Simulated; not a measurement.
# Se2Pt, PBEsol: a self-consistent calculation at fixed positions

Program: an electronic-structure code (development build), plane waves with its own PAW datasets. The cell is a crystal's, with a point defect. It was generated, and needn't be a real material.

## Input

Lengths are in Å, energies in eV and positions fractional. Keys for the starting density, mixing and convergence are left out.

```yaml
crystal:
  lattice:
    - [1.877882, 3.248131, -0.002914]
    - [-1.872822, 3.24521, -0.003554]
    - [0.00087, -0.005076, 5.082729]
  atoms:
    - { symbol: Se, position: [0.019189, 0.000372, 0.995556] }
    - { symbol: Se, position: [0.354361, 0.304944, 0.266401] }
    - { symbol: Pt, position: [0.6691, 0.697709, 0.756216] }
kpoints:
  mp_grid: { grid: [6, 6, 4], shift: [0.5, 0.0, 0.5] }
magnetization:
  spin_polarized: false
scf:
  occupations: { method: fermi_dirac, width: 0.0409 }
  lower_state_search: "off"
hamiltonian:
  pseudopotentials: { kind: paw }
  xc: pbesol
basis:
  ecutwfc: 420
```

## Result

- Free energy: -23230.7510 eV per cell, -7743.5837 eV per atom (its zero depends on the PAW datasets)
- Energy extrapolated to zero smearing: -23230.7487 eV per cell
- Valence electrons: 50
- k-points at the start of the run: 72
- Spin: not polarised

Electrons near each atom are the smooth valence density's integral over a sphere (radii in Å: Se 1.40, Pt 1.40). The spheres may overlap, only waves up to 11 Å⁻¹ are summed, and the values aren't ionic charges.

| Atom | Electrons |
|---|---|
| Se 1 | 15.27 |
| Se 2 | 14.95 |
| Pt 3 | 16.93 |

Long-wave Fourier components of the smooth valence density, as its integral over the cell times exp(-iG·r), in electrons:

| h k l | d, Å | Re | Im |
|---|---|---|---|
| 0 0 1 | 5.083 | 12.8 | 1.63 |
| 1 0 0 | 3.250 | -1.38 | -0.20 |
| 1 1 0 | 3.247 | -2.71 | -0.45 |
| 0 1 0 | 3.246 | 3.71 | 0.29 |
| 1 0 -1 | 2.739 | 27.1 | -1.62 |
| 1 1 -1 | 2.739 | -5.61 | -1.56 |
| 1 0 1 | 2.737 | -6.17 | 1.63 |
| 0 1 -1 | 2.737 | 29.2 | 0.87 |
| 0 1 1 | 2.734 | -8.54 | 1.89 |
| 1 1 1 | 2.734 | 26.2 | -3.32 |
| 0 0 2 | 2.541 | -8.87 | 3.32 |
| 1 1 -2 | 2.003 | 17.0 | -1.81 |
| 1 0 -2 | 2.003 | 14.7 | 0.35 |
| 0 1 -2 | 2.002 | 11.5 | 1.40 |

This state isn't known to be the ground state.
